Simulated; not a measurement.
# Si4Tb2Co2, r2SCAN: a self-consistent calculation at fixed positions

Program: an electronic-structure code (development build), plane waves with its own PAW datasets. The cell matches entry 1541017 of the Crystallography Open Database, at 1.013 times its volume per atom.

## Input

Lengths are in Å, energies in eV and positions fractional. Keys for the starting density, mixing and convergence are left out.

```yaml
crystal:
  lattice:
    - [4.058457, 0.0, 0.0]
    - [2.029228, -8.176169, 0.0]
    - [0.0, 0.0, -3.989159]
  atoms:
    - { symbol: Si, position: [0.2638, 0.4724, 0.25] }
    - { symbol: Si, position: [0.7362, 0.5276, 0.75] }
    - { symbol: Tb, position: [0.1117, 0.7766, 0.75] }
    - { symbol: Tb, position: [0.8883, 0.2234, 0.25] }
    - { symbol: Si, position: [0.4456, 0.1088, 0.75] }
    - { symbol: Si, position: [0.5544, 0.8912, 0.25] }
    - { symbol: Co, position: [0.6827, 0.6346, 0.25] }
    - { symbol: Co, position: [0.3173, 0.3654, 0.75] }
kpoints:
  mp_grid: { grid: [5, 3, 5], shift: [0.5, 0.5, 0.0] }
magnetization:
  spin_polarized: false
scf:
  occupations: { method: fermi_dirac }
  lower_state_search: standard
hamiltonian:
  pseudopotentials: { kind: paw }
  xc: r2scan
basis:
  ecutwfc: 500
```

## Result

- Free energy: -32726.5896 eV per cell, -4090.8237 eV per atom (its zero depends on the PAW datasets)
- Energy extrapolated to zero smearing: -32726.4655 eV per cell
- Valence electrons: 88
- k-points at the start of the run: 24
- Spin: not polarised

Electrons near each atom are the smooth valence density's integral over a sphere (radii in Å: Si 1.40, Tb 1.40, Co 1.39). The spheres may overlap, only waves up to 11 Å⁻¹ are summed, and the values aren't ionic charges.

| Atom | Electrons |
|---|---|
| Si 1 | 3.86 |
| Si 2 | 3.86 |
| Tb 3 | 16.86 |
| Tb 4 | 16.86 |
| Si 5 | 3.56 |
| Si 6 | 3.56 |
| Co 7 | 17.50 |
| Co 8 | 17.50 |

Long-wave Fourier components of the smooth valence density, as its integral over the cell times exp(-iG·r), in electrons:

| h k l | d, Å | Re | Im |
|---|---|---|---|
| 0 1 0 | 8.176 | -17.2 | 0.00 |
| 0 2 0 | 4.088 | -25.6 | 0.00 |
| 1 0 0 | 3.939 | 5.45 | 0.00 |
| 1 1 0 | 3.939 | 5.44 | 0.00 |
| 0 1 1 | 3.585 | -3.63 | 0.00 |
| 0 1 -1 | 3.585 | 3.63 | 0.00 |
| 1 2 0 | 3.255 | 12.1 | 0.00 |
| 1 -1 0 | 3.255 | 12.1 | 0.00 |
| 0 2 1 | 2.855 | -29.3 | 0.00 |
| 0 2 -1 | 2.855 | 29.3 | 0.00 |
| 1 0 1 | 2.803 | 35.2 | 0.00 |
| 1 0 -1 | 2.803 | -35.2 | 0.00 |
| 1 1 1 | 2.803 | -35.2 | 0.00 |
| 1 1 -1 | 2.803 | 35.2 | 0.00 |

This state isn't known to be the ground state.
